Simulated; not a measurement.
# PbSO6H3, PBEsol: a self-consistent calculation at fixed positions

Program: an electronic-structure code (development build), plane waves with its own PAW datasets. The cell is a known structure type with other elements put in, at an estimated volume, with no exact symmetry. It was generated, and needn't be a real material.

## Input

Lengths are in Å, energies in eV and positions fractional. Keys for the starting density, mixing and convergence are left out.

```yaml
crystal:
  lattice:
    - [4.620287, 0.0, 0.0]
    - [2.248552, 4.581564, 0.0]
    - [1.263212, 1.88922, 4.889615]
  atoms:
    - { symbol: Pb, position: [0.0, 0.0, 0.0] }
    - { symbol: S, position: [0.52212, 0.52248, 0.48254] }
    - { symbol: O, position: [0.7799, 0.4264, 0.7348] }
    - { symbol: O, position: [0.5422, 0.89, 0.3179] }
    - { symbol: O, position: [0.5049, 0.1288, 0.6672] }
    - { symbol: H, position: [0.692883, 0.131804, 0.69924] }
    - { symbol: O, position: [0.271, 0.5785, 0.2407] }
    - { symbol: O, position: [0.87, 0.3415, 0.2739] }
    - { symbol: H, position: [0.938767, 0.269294, 0.44834] }
    - { symbol: O, position: [0.1726, 0.6679, 0.7013] }
    - { symbol: H, position: [0.208726, 0.547688, 0.885459] }
kpoints:
  mp_grid: { grid: [4, 4, 4], shift: [0.0, 0.0, 0.5] }
magnetization:
  spin_polarized: false
scf:
  occupations: { method: fermi_dirac }
  lower_state_search: "off"
hamiltonian:
  pseudopotentials: { kind: paw }
  xc: pbesol
basis:
  ecutwfc: 420
```

## Result

- Free energy: -16040.4262 eV per cell, -1458.2206 eV per atom (its zero depends on the PAW datasets)
- Energy extrapolated to zero smearing: -16040.3818 eV per cell
- Valence electrons: 59
- k-points at the start of the run: 32
- Spin: not polarised

Electrons near each atom are the smooth valence density's integral over a sphere (radii in Å: Pb 1.40, S 1.32, O 0.95, H 0.66). The spheres may overlap, only waves up to 11 Å⁻¹ are summed, and the values aren't ionic charges.

| Atom | Electrons |
|---|---|
| Pb 1 | 12.21 |
| S 2 | 6.81 |
| O 3 | 5.69 |
| O 4 | 5.58 |
| O 5 | 5.82 |
| H 6 | 1.24 |
| O 7 | 5.67 |
| O 8 | 5.84 |
| H 9 | 1.19 |
| O 10 | 5.85 |
| H 11 | 1.15 |

Long-wave Fourier components of the smooth valence density, as its integral over the cell times exp(-iG·r), in electrons:

| h k l | d, Å | Re | Im |
|---|---|---|---|
| 0 0 1 | 4.890 | -1.48 | 0.01 |
| 0 1 0 | 4.274 | -1.04 | -0.54 |
| 1 0 0 | 4.140 | 2.74 | 1.44 |
| 0 1 1 | 4.013 | 12.6 | 0.75 |
| 1 1 0 | 3.800 | 12.7 | 0.01 |
| 1 1 1 | 3.767 | 2.14 | 1.84 |
| 1 0 1 | 3.260 | 12.1 | -1.22 |
| 1 0 -1 | 3.068 | 13.2 | -2.07 |
| 0 1 -1 | 2.762 | 4.49 | 0.51 |
| 1 1 -1 | 2.568 | 11.7 | -0.59 |
| 0 1 2 | 2.556 | 10.1 | 0.72 |
| 1 1 2 | 2.537 | 11.9 | -1.47 |
| 1 2 1 | 2.529 | 0.21 | 1.30 |
| 1 -1 0 | 2.524 | -9.74 | 2.65 |

This state isn't known to be the ground state.
